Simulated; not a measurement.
# Cs2Cr2Cl6, a composed functional: a self-consistent calculation at fixed positions

Program: an electronic-structure code (development build), plane waves with its own PAW datasets. The cell is a slab in vacuum. It was generated, and needn't be a real material.

## Input

Lengths are in Å, energies in eV and positions fractional. Keys for the starting density, mixing and convergence are left out.

```yaml
crystal:
  lattice:
    - [7.13821, 0.0, 0.0]
    - [0.038415, -6.113994, 0.0]
    - [0.0, 0.0, 21.14079913]
  atoms:
    - { symbol: Cs, position: [0.769573, 0.750782, 0.59793384] }
    - { symbol: Cs, position: [0.73225, 0.219228, 0.40206616] }
    - { symbol: Cr, position: [0.259612, 0.9594, 0.48535035] }
    - { symbol: Cr, position: [0.228959, 0.563725, 0.49608007] }
    - { symbol: Cl, position: [0.25779, 0.238322, 0.40349516] }
    - { symbol: Cl, position: [0.495583, 0.797742, 0.44737854] }
    - { symbol: Cl, position: [0.520756, 0.306016, 0.53605278] }
    - { symbol: Cl, position: [0.238365, 0.788096, 0.59080884] }
    - { symbol: Cl, position: [0.012019, 0.257758, 0.52927818] }
    - { symbol: Cl, position: [0.992385, 0.779729, 0.43901864] }
kpoints:
  mp_grid: { grid: [3, 3, 1], shift: [0.0, 0.0, 0.0] }
magnetization:
  spin_polarized: false
scf:
  occupations: { method: fermi_dirac }
  lower_state_search: "off"
hamiltonian:
  pseudopotentials: { kind: paw }
  xc: { exchange: { rpw86: 0.75, pbe: 0.25 }, correlation: lyp }
efield:
  axis: 3
  dipole_correction: true
basis:
  ecutwfc: 420
```

## Result

- Free energy: -24771.7953 eV per cell, -2477.1795 eV per atom (its zero depends on the PAW datasets)
- Energy extrapolated to zero smearing: -24771.6363 eV per cell
- Valence electrons: 88
- k-points at the start of the run: 5
- Spin: not polarised

Electrons near each atom are the smooth valence density's integral over a sphere (radii in Å: Cs 1.40, Cr 1.40, Cl 1.28). The spheres may overlap, only waves up to 11 Å⁻¹ are summed, and the values aren't ionic charges.

| Atom | Electrons |
|---|---|
| Cs 1 | 6.64 |
| Cs 2 | 6.67 |
| Cr 3 | 13.46 |
| Cr 4 | 13.06 |
| Cl 5 | 6.21 |
| Cl 6 | 6.35 |
| Cl 7 | 6.18 |
| Cl 8 | 6.23 |
| Cl 9 | 6.21 |
| Cl 10 | 6.24 |

Long-wave Fourier components of the smooth valence density, as its integral over the cell times exp(-iG·r), in electrons:

| h k l | d, Å | Re | Im |
|---|---|---|---|
| 0 0 1 | 21.141 | -80.0 | -3.86 |
| 0 0 2 | 10.570 | 59.5 | 6.68 |
| 1 0 0 | 7.138 | 1.15 | -23.6 |
| 0 0 3 | 7.047 | -34.8 | -7.91 |
| 1 0 1 | 6.763 | -2.73 | 24.5 |
| 1 0 -1 | 6.763 | 0.63 | 23.0 |
| 0 1 0 | 6.114 | 4.23 | 7.76 |
| 1 0 2 | 5.916 | 3.87 | -25.1 |
| 1 0 -2 | 5.916 | -2.27 | -22.8 |
| 0 1 1 | 5.873 | -10.5 | -9.84 |
| 0 1 -1 | 5.873 | 3.54 | -4.84 |
| 0 1 2 | 5.293 | 10.6 | 10.7 |
| 0 1 -2 | 5.293 | -7.61 | 1.59 |
| 0 0 4 | 5.285 | 14.8 | 7.65 |

This state isn't known to be the ground state.
